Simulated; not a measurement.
# NaRhRb2I6, PBE: a self-consistent calculation at fixed positions

Program: an electronic-structure code (development build), plane waves with its own PAW datasets. The cell is a known structure type with other elements put in, then strained and with its atoms displaced. It was generated, and needn't be a real material.

## Input

Lengths are in Å, energies in eV and positions fractional. Keys for the starting density, mixing and convergence are left out.

```yaml
crystal:
  lattice:
    - [0.066725, 5.697808, 5.682861]
    - [5.544411, 0.207066, 5.54252]
    - [5.492446, 5.505503, 0.259031]
  atoms:
    - { symbol: Na, position: [0.506589, 0.455276, 0.494794] }
    - { symbol: Rh, position: [0.99443, 0.981352, 0.995092] }
    - { symbol: Rb, position: [0.283084, 0.220647, 0.2675] }
    - { symbol: Rb, position: [0.752664, 0.746326, 0.753189] }
    - { symbol: I, position: [0.761437, 0.219148, 0.262413] }
    - { symbol: I, position: [0.289541, 0.737403, 0.204666] }
    - { symbol: I, position: [0.212906, 0.786845, 0.767953] }
    - { symbol: I, position: [0.738386, 0.249225, 0.777264] }
    - { symbol: I, position: [0.205845, 0.237393, 0.744682] }
    - { symbol: I, position: [0.795243, 0.778986, 0.200731] }
kpoints:
  mp_grid: { grid: [3, 3, 3], shift: [0.0, 0.5, 0.0] }
magnetization:
  spin_polarized: false
scf:
  occupations: { method: fermi_dirac }
  lower_state_search: "off"
hamiltonian:
  pseudopotentials: { kind: paw }
  xc: pbe
basis:
  ecutwfc: 420
```

## Result

- Free energy: -59506.6229 eV per cell, -5950.6623 eV per atom (its zero depends on the PAW datasets)
- Energy extrapolated to zero smearing: -59506.6090 eV per cell
- Valence electrons: 146
- k-points at the start of the run: 14
- Spin: not polarised

Electrons near each atom are the smooth valence density's integral over a sphere (radii in Å: Na 1.40, Rh 1.40, Rb 1.40, I 1.40). The spheres may overlap, only waves up to 11 Å⁻¹ are summed, and the values aren't ionic charges.

| Atom | Electrons |
|---|---|
| Na 1 | 8.47 |
| Rh 2 | 16.93 |
| Rb 3 | 7.46 |
| Rb 4 | 7.46 |
| I 5 | 15.20 |
| I 6 | 15.15 |
| I 7 | 15.33 |
| I 8 | 15.17 |
| I 9 | 15.24 |
| I 10 | 15.47 |

Long-wave Fourier components of the smooth valence density, as its integral over the cell times exp(-iG·r), in electrons:

| h k l | d, Å | Re | Im |
|---|---|---|---|
| 1 1 1 | 6.541 | 21.5 | 1.29 |
| 1 0 0 | 6.436 | 13.7 | 1.76 |
| 0 1 0 | 6.221 | 17.3 | -0.79 |
| 0 0 1 | 6.142 | 17.5 | 1.22 |
| 1 0 1 | 5.487 | 36.9 | 8.49 |
| 0 1 1 | 5.484 | 36.4 | 13.4 |
| 1 1 0 | 5.471 | 39.0 | 6.12 |
| 2 1 1 | 4.023 | 9.35 | 3.14 |
| 1 2 1 | 3.916 | 7.29 | 9.03 |
| 1 1 2 | 3.882 | 5.88 | 11.9 |
| 1 -1 0 | 3.876 | 7.44 | -3.68 |
| 1 0 -1 | 3.832 | 7.12 | -4.57 |
| 0 1 -1 | 3.741 | 6.88 | 11.9 |
| 2 2 1 | 3.389 | -7.18 | -0.36 |

This state isn't known to be the ground state.
